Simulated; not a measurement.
# Pd2Ga4Tm2, r2SCAN: a self-consistent calculation at fixed positions

Program: an electronic-structure code (development build), plane waves with its own PAW datasets. The cell matches entry 1523730 of the Crystallography Open Database, at 0.998 times its volume per atom.

## Input

Lengths are in Å, energies in eV and positions fractional. Keys for the starting density, mixing and convergence are left out.

```yaml
crystal:
  lattice:
    - [2.17576965, 4.98668014, 0.0]
    - [2.17576965, -4.98668014, 0.0]
    - [0.0, 0.0, -6.57028465]
  atoms:
    - { symbol: Pd, position: [0.8001, 0.1999, 0.75], spin: 1.0 }
    - { symbol: Pd, position: [0.1999, 0.8001, 0.25], spin: 1.0 }
    - { symbol: Ga, position: [0.3695, 0.6305, 0.94], spin: 0.0 }
    - { symbol: Ga, position: [0.6305, 0.3695, 0.44], spin: 0.0 }
    - { symbol: Ga, position: [0.6305, 0.3695, 0.06], spin: 0.0 }
    - { symbol: Ga, position: [0.3695, 0.6305, 0.56], spin: 0.0 }
    - { symbol: Tm, position: [0.0888, 0.9112, 0.75], spin: 2.0 }
    - { symbol: Tm, position: [0.9112, 0.0888, 0.25], spin: 2.0 }
kpoints:
  mp_grid: { grid: [5, 5, 3], shift: [0.5, 0.5, 0.0] }
magnetization:
  spin_polarized: true
scf:
  occupations: { method: fermi_dirac }
hamiltonian:
  pseudopotentials: { kind: paw }
  xc: r2scan
basis:
  ecutwfc: 500
```

## Result

- Free energy: -54984.7879 eV per cell, -6873.0985 eV per atom (its zero depends on the PAW datasets)
- Energy extrapolated to zero smearing: -54984.6750 eV per cell
- Valence electrons: 134
- k-points at the start of the run: 38 (the crystal's symmetry wasn't imposed)
- Spin: collinear
- Total spin moment of the cell: about 3.3 μB

Electrons near each atom are the smooth valence density's integral over a sphere (radii in Å: Pd 1.40, Ga 1.40, Tm 1.40). The spheres may overlap, only waves up to 11 Å⁻¹ are summed, and the values aren't ionic charges. The spin moments are the program's own, from other spheres that don't overlap.

| Atom | Electrons | Spin moment, μB |
|---|---|---|
| Pd 1 | 17.57 | 0.00 |
| Pd 2 | 17.57 | 0.00 |
| Ga 3 | 12.25 | 0.00 |
| Ga 4 | 12.25 | 0.00 |
| Ga 5 | 12.25 | 0.00 |
| Ga 6 | 12.25 | 0.00 |
| Tm 7 | 20.80 | 1.64 |
| Tm 8 | 20.80 | 1.64 |

Long-wave Fourier components of the smooth valence density, as its integral over the cell times exp(-iG·r), in electrons:

| h k l | d, Å | Re | Im |
|---|---|---|---|
| 1 -1 0 | 4.987 | -10.7 | 0.00 |
| 0 1 0 | 3.988 | 10.8 | 0.00 |
| 1 0 0 | 3.988 | 10.8 | 0.00 |
| 1 -1 1 | 3.972 | 0.64 | 0.00 |
| 1 -1 -1 | 3.972 | -0.64 | 0.00 |
| 0 1 1 | 3.409 | -3.85 | 0.00 |
| 0 1 -1 | 3.409 | 3.85 | 0.00 |
| 1 0 1 | 3.409 | 3.85 | 0.00 |
| 1 0 -1 | 3.409 | -3.85 | 0.00 |
| 0 0 2 | 3.285 | -30.1 | 0.00 |
| 1 -1 2 | 2.743 | 2.70 | 0.00 |
| 1 -1 -2 | 2.743 | 2.70 | 0.00 |
| 1 -2 0 | 2.642 | 6.35 | 0.00 |
| 2 -1 0 | 2.642 | 6.35 | 0.00 |

This state isn't known to be the ground state. An open f shell has many self-consistent states, and a run often ends in a higher one.
